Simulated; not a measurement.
# Na5SeCoO2, HSE06: a self-consistent calculation at fixed positions

Program: an electronic-structure code (development build), plane waves with its own PAW datasets. The cell is a known structure type with other elements put in, at an estimated volume. It was generated, and needn't be a real material.

## Input

Lengths are in Å, energies in eV and positions fractional. Keys for the starting density, mixing and convergence are left out.

```yaml
crystal:
  lattice:
    - [4.625431, 0.0, 0.0]
    - [0.0, 4.625431, 0.0]
    - [0.0, 0.0, 8.104086]
  atoms:
    - { symbol: Na, position: [0.0, 0.0, 0.5] }
    - { symbol: Se, position: [0.5, 0.5, 0.5] }
    - { symbol: Na, position: [0.0, 0.5, 0.2558] }
    - { symbol: Na, position: [0.5, 0.0, 0.2558] }
    - { symbol: Na, position: [0.0, 0.5, 0.7442] }
    - { symbol: Na, position: [0.5, 0.0, 0.7442] }
    - { symbol: Co, position: [0.0, 0.0, 0.0] }
    - { symbol: O, position: [0.0, 0.0, 0.2187] }
    - { symbol: O, position: [0.0, 0.0, 0.7813] }
kpoints:
  mp_grid: { grid: [2, 2, 1], shift: [0, 0, 0] }
magnetization:
  spin_polarized: false
scf:
  occupations: { method: fermi_dirac }
hamiltonian:
  pseudopotentials: { kind: paw }
  xc: hse06
basis:
  ecutwfc: 420
```

## Result

The hybrid ran on the mesh above. Its free energy and density were then corrected to a 4×4×3 mesh, by adding the change that a PBE run showed between the two meshes.

- Free energy: -19164.8678 eV per cell, -2129.4298 eV per atom (its zero depends on the PAW datasets)
- Valence electrons: 90
- k-points at the start of the run: 3
- Spin: not polarised

Electrons near each atom are the smooth valence density's integral over a sphere (radii in Å: Na 1.40, Se 1.40, Co 1.39, O 0.95). The spheres may overlap, only waves up to 11 Å⁻¹ are summed, and the values aren't ionic charges.

| Atom | Electrons |
|---|---|
| Na 1 | 8.37 |
| Se 2 | 15.06 |
| Na 3 | 8.35 |
| Na 4 | 8.35 |
| Na 5 | 8.35 |
| Na 6 | 8.35 |
| Co 7 | 17.33 |
| O 8 | 5.70 |
| O 9 | 5.70 |

Long-wave Fourier components of the smooth valence density, as its integral over the cell times exp(-iG·r), in electrons:

| h k l | d, Å | Re | Im |
|---|---|---|---|
| 0 0 1 | 8.104 | -6.37 | 0.00 |
| 0 1 0 | 4.625 | 19.9 | 0.00 |
| 1 0 0 | 4.625 | 19.9 | 0.00 |
| 0 0 2 | 4.052 | -4.66 | 0.00 |
| 0 1 1 | 4.017 | 21.8 | 0.00 |
| 0 1 -1 | 4.017 | 21.8 | 0.00 |
| 1 0 1 | 4.017 | 21.8 | 0.00 |
| 1 0 -1 | 4.017 | 21.8 | 0.00 |
| 1 1 0 | 3.271 | 13.5 | 0.00 |
| 1 -1 0 | 3.271 | 13.5 | 0.00 |
| 0 1 2 | 3.048 | -0.24 | 0.00 |
| 0 1 -2 | 3.048 | -0.24 | 0.00 |
| 1 0 2 | 3.048 | -0.24 | 0.00 |
| 1 0 -2 | 3.048 | -0.24 | 0.00 |

A later search on this cell and these settings reached a state 180 meV per atom lower, so the state above isn't the ground state.
